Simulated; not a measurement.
# SmFe5, PBE +U: a self-consistent calculation at fixed positions

Program: an electronic-structure code (development build), plane waves with its own PAW datasets. The cell is strained, with displaced atoms. It was generated, and needn't be a real material.

## Input

Lengths are in Å, energies in eV and positions fractional. Keys for the starting density, mixing and convergence are left out.

```yaml
crystal:
  lattice:
    - [5.001417, 0.11464, 0.053772]
    - [-2.401428, 4.37118, -0.001679]
    - [0.044991, 0.024353, 4.226666]
  atoms:
    - { symbol: Sm, position: [0.019781, 0.001081, 0.008062], spin: 5.0 }
    - { symbol: Fe, position: [0.362272, 0.686313, 0.023839], spin: 4.0 }
    - { symbol: Fe, position: [0.663173, 0.340724, 0.004667], spin: 4.0 }
    - { symbol: Fe, position: [0.487255, 0.995217, 0.519251], spin: 4.0 }
    - { symbol: Fe, position: [0.495452, 0.491242, 0.50306], spin: 4.0 }
    - { symbol: Fe, position: [0.97047, 0.482232, 0.513699], spin: 4.0 }
kpoints:
  mp_grid: { grid: [4, 4, 4], shift: [0.5, 0.0, 0.5] }
magnetization:
  spin_polarized: true
scf:
  occupations: { method: fermi_dirac }
hamiltonian:
  pseudopotentials: { kind: paw }
  xc: pbe
  hubbard:
    projectors: all-electron-ortho-atomic
    sites: [{ species: Fe, l: d, u_eff: 6.7 }]
basis:
  ecutwfc: 420
```

## Result

- Free energy: -30630.3324 eV per cell, -5105.0554 eV per atom (its zero depends on the PAW datasets)
- Energy extrapolated to zero smearing: -30630.1875 eV per cell
- Valence electrons: 96
- k-points at the start of the run: 32
- Spin: collinear
- Total spin moment of the cell: about 3.5 μB

Electrons near each atom are the smooth valence density's integral over a sphere (radii in Å: Sm 1.40, Fe 1.40). The spheres may overlap, only waves up to 11 Å⁻¹ are summed, and the values aren't ionic charges. The spin moments are the program's own, from other spheres that don't overlap.

| Atom | Electrons | Spin moment, μB |
|---|---|---|
| Sm 1 | 13.86 | 5.61 |
| Fe 2 | 15.68 | 2.77 |
| Fe 3 | 15.74 | 2.75 |
| Fe 4 | 15.75 | -2.69 |
| Fe 5 | 15.82 | -2.64 |
| Fe 6 | 15.70 | -2.68 |

Long-wave Fourier components of the smooth valence density, as its integral over the cell times exp(-iG·r), in electrons:

| h k l | d, Å | Re | Im |
|---|---|---|---|
| 1 0 0 | 4.438 | -18.0 | 0.86 |
| 0 1 0 | 4.425 | -14.4 | -0.84 |
| 1 -1 0 | 4.269 | -13.9 | -3.43 |
| 0 0 1 | 4.226 | -2.01 | 0.06 |
| 1 0 1 | 3.098 | 6.02 | -0.60 |
| 0 1 1 | 3.072 | 11.2 | 2.95 |
| 0 1 -1 | 3.040 | 8.28 | 1.73 |
| 1 0 -1 | 3.024 | 8.13 | -1.00 |
| 1 -1 1 | 3.023 | 11.3 | -1.14 |
| 1 -1 -1 | 2.984 | 8.50 | 2.22 |
| 1 1 0 | 2.592 | 17.9 | -7.70 |
| 2 -1 0 | 2.498 | 17.1 | -4.52 |
| 1 -2 0 | 2.491 | 17.2 | 1.28 |
| 1 1 1 | 2.230 | 32.8 | -4.45 |

This state isn't known to be the ground state. An open f shell has many self-consistent states, and a run often ends in a higher one.
